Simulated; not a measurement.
# SmNi2Sn2, PBE: a self-consistent calculation at fixed positions

Program: an electronic-structure code (development build), plane waves with its own PAW datasets. The cell matches entry 1539398 of the Crystallography Open Database, at 0.980 times its volume per atom.

## Input

Lengths are in Å, energies in eV and positions fractional. Keys for the starting density, mixing and convergence are left out.

```yaml
crystal:
  lattice:
    - [-2.18093102, 2.18093102, 5.0115222]
    - [2.18093102, -2.18093102, 5.0115222]
    - [2.18093102, 2.18093102, -5.0115222]
  atoms:
    - { symbol: Sm, position: [0.0, 0.0, 0.0], spin: 5.0 }
    - { symbol: Ni, position: [0.75, 0.25, 0.5], spin: 2.0 }
    - { symbol: Ni, position: [0.25, 0.75, 0.5], spin: 2.0 }
    - { symbol: Sn, position: [0.375, 0.375, 0.0], spin: 0.0 }
    - { symbol: Sn, position: [0.625, 0.625, 0.0], spin: 0.0 }
kpoints:
  mp_grid: { grid: [5, 5, 6], shift: [0.5, 0.5, 0.5] }
magnetization:
  spin_polarized: true
scf:
  occupations: { method: fermi_dirac }
hamiltonian:
  pseudopotentials: { kind: paw }
  xc: pbe
basis:
  ecutwfc: 420
```

## Result

- Free energy: -31974.0077 eV per cell, -6394.8015 eV per atom (its zero depends on the PAW datasets)
- Energy extrapolated to zero smearing: -31973.8431 eV per cell
- Valence electrons: 80
- k-points at the start of the run: 45
- Spin: collinear
- Total spin moment of the cell: about 5.8 μB

Electrons near each atom are the smooth valence density's integral over a sphere (radii in Å: Sm 1.40, Ni 1.38, Sn 1.40). The spheres may overlap, only waves up to 11 Å⁻¹ are summed, and the values aren't ionic charges. The spin moments are the program's own, from other spheres that don't overlap.

| Atom | Electrons | Spin moment, μB |
|---|---|---|
| Sm 1 | 13.76 | 5.58 |
| Ni 2 | 17.73 | 0.03 |
| Ni 3 | 17.73 | 0.03 |
| Sn 4 | 12.68 | 0.00 |
| Sn 5 | 12.68 | 0.00 |

Long-wave Fourier components of the smooth valence density, as its integral over the cell times exp(-iG·r), in electrons:

| h k l | d, Å | Re | Im |
|---|---|---|---|
| 1 1 -1 | 5.011 | -19.9 | 0.00 |
| 0 1 0 | 3.999 | -3.26 | 0.00 |
| 0 1 -1 | 3.999 | -3.26 | 0.00 |
| 1 0 0 | 3.999 | -3.26 | 0.00 |
| 1 0 -1 | 3.999 | -3.26 | 0.00 |
| 0 0 1 | 3.084 | -2.04 | 0.00 |
| 1 -1 0 | 3.084 | -2.04 | 0.00 |
| 2 1 -2 | 2.652 | 17.9 | 0.00 |
| 1 2 -2 | 2.652 | 17.9 | 0.00 |
| 1 2 -1 | 2.652 | 17.9 | 0.00 |
| 2 1 -1 | 2.652 | 17.9 | 0.00 |
| 0 2 -1 | 2.627 | 33.0 | 0.00 |
| 1 1 0 | 2.627 | 33.0 | 0.00 |
| 1 1 -2 | 2.627 | 33.0 | 0.00 |

This state isn't known to be the ground state. An open f shell has many self-consistent states, and a run often ends in a higher one.
